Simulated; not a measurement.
# NaBr, PBE: a self-consistent calculation at fixed positions

Program: an electronic-structure code (development build), plane waves with its own PAW datasets. The cell is a known structure type with other elements put in, then strained and with its atoms displaced. It was generated, and needn't be a real material.

## Input

Lengths are in Å, energies in eV and positions fractional. Keys for the starting density, mixing and convergence are left out.

```yaml
crystal:
  lattice:
    - [-0.019943, 2.876731, 3.050597]
    - [2.800819, 0.054961, 2.975693]
    - [2.872193, 2.8732, -0.016413]
  atoms:
    - { symbol: Na, position: [0.050937, 0.957482, 0.947612] }
    - { symbol: Br, position: [0.488008, 0.495926, 0.526555] }
kpoints:
  mp_grid: { grid: [5, 6, 5], shift: [0.0, 0.5, 0.0] }
magnetization:
  spin_polarized: false
scf:
  occupations: { method: fermi_dirac }
  lower_state_search: "off"
hamiltonian:
  pseudopotentials: { kind: paw }
  xc: pbe
basis:
  ecutwfc: 420
```

## Result

- Free energy: -4272.5313 eV per cell, -2136.2657 eV per atom (its zero depends on the PAW datasets)
- Energy extrapolated to zero smearing: -4272.5313 eV per cell
- Valence electrons: 16
- k-points at the start of the run: 75
- Spin: not polarised

Electrons near each atom are the smooth valence density's integral over a sphere (radii in Å: Na 1.40, Br 1.40). The spheres may overlap, only waves up to 11 Å⁻¹ are summed, and the values aren't ionic charges.

| Atom | Electrons |
|---|---|
| Na 1 | 8.35 |
| Br 2 | 6.17 |

Long-wave Fourier components of the smooth valence density, as the integral over the cell of the density times exp(-iG·r), in electrons:

| h k l | d, Å | Re | Im |
|---|---|---|---|
| 1 0 0 | 3.385 | 3.05 | -2.47 |
| 0 0 1 | 3.383 | 3.07 | 2.86 |
| 1 1 1 | 3.359 | 3.16 | 2.14 |
| 0 1 0 | 3.274 | 3.25 | 1.74 |
| 1 1 0 | 3.020 | 9.59 | -0.06 |
| 1 0 1 | 2.847 | 9.10 | -0.18 |
| 0 1 1 | 2.845 | 7.94 | 3.28 |
| 1 0 -1 | 2.104 | 5.35 | -3.11 |
| 2 1 1 | 2.093 | 6.46 | -0.23 |
| 0 1 -1 | 2.051 | 6.26 | -0.17 |
| 1 2 1 | 2.039 | 5.46 | 2.76 |
| 1 1 2 | 2.031 | 5.21 | 2.88 |
| 1 -1 0 | 1.994 | 5.15 | -2.90 |
| 2 1 0 | 1.824 | 4.24 | -1.88 |

This state isn't known to be the ground state.
